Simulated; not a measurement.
# Sb4Ag2Ce2, PBE: a self-consistent calculation at fixed positions

Program: an electronic-structure code (development build), plane waves with its own PAW datasets. The cell is disordered. It was generated, and needn't be a real material.

## Input

Lengths are in Å, energies in eV and positions fractional. Keys for the starting density, mixing and convergence are left out.

```yaml
crystal:
  lattice:
    - [5.696113, 0.745085, -0.981663]
    - [0.396667, 6.767726, 0.126169]
    - [-0.167262, -0.4662, 5.631096]
  atoms:
    - { symbol: Sb, position: [0.771189, 0.286611, 0.981746] }
    - { symbol: Sb, position: [0.859715, 0.853244, 0.815083] }
    - { symbol: Ag, position: [0.92212, 0.459484, 0.630309] }
    - { symbol: Ag, position: [0.669909, 0.138193, 0.475196] }
    - { symbol: Sb, position: [0.503163, 0.504555, 0.274463] }
    - { symbol: Sb, position: [0.181865, 0.229287, 0.318451] }
    - { symbol: Ce, position: [0.060837, 0.790371, 0.345846] }
    - { symbol: Ce, position: [0.337686, 0.060287, 0.840903] }
kpoints:
  mp_grid: { grid: [3, 3, 3], shift: [0.5, 0.0, 0.0] }
magnetization:
  spin_polarized: false
scf:
  occupations: { method: fermi_dirac }
  lower_state_search: "off"
hamiltonian:
  pseudopotentials: { kind: paw }
  xc: pbe
basis:
  ecutwfc: 420
```

## Result

- Free energy: -54270.3122 eV per cell, -6783.7890 eV per atom (its zero depends on the PAW datasets)
- Energy extrapolated to zero smearing: -54270.0233 eV per cell
- Valence electrons: 122
- k-points at the start of the run: 14
- Spin: not polarised

Electrons near each atom are the smooth valence density's integral over a sphere (radii in Å: Sb 1.40, Ag 1.40, Ce 1.40). The spheres may overlap, only waves up to 11 Å⁻¹ are summed, and the values aren't ionic charges.

| Atom | Electrons |
|---|---|
| Sb 1 | 13.27 |
| Sb 2 | 13.31 |
| Ag 3 | 18.19 |
| Ag 4 | 18.22 |
| Sb 5 | 13.24 |
| Sb 6 | 13.32 |
| Ce 7 | 9.41 |
| Ce 8 | 9.40 |

Long-wave Fourier components of the smooth valence density, as its integral over the cell times exp(-iG·r), in electrons:

| h k l | d, Å | Re | Im |
|---|---|---|---|
| 0 1 0 | 6.665 | -0.71 | -26.9 |
| 1 0 0 | 5.616 | 12.6 | 22.7 |
| 0 0 1 | 5.528 | -17.8 | -1.05 |
| 1 1 0 | 4.713 | 2.38 | 6.26 |
| 1 0 -1 | 4.402 | 15.1 | -17.4 |
| 0 1 -1 | 4.317 | 12.0 | -1.36 |
| 0 1 1 | 4.196 | -3.67 | 13.5 |
| 1 1 -1 | 3.973 | 6.08 | 11.0 |
| 1 -1 0 | 3.971 | -9.65 | -12.0 |
| 1 0 1 | 3.598 | -20.1 | 14.1 |
| 1 -1 -1 | 3.432 | 4.96 | 15.6 |
| 0 2 0 | 3.333 | -1.98 | 2.62 |
| 1 1 1 | 3.294 | 9.33 | -24.9 |
| 1 2 0 | 3.111 | -17.0 | 21.6 |

This state isn't known to be the ground state.
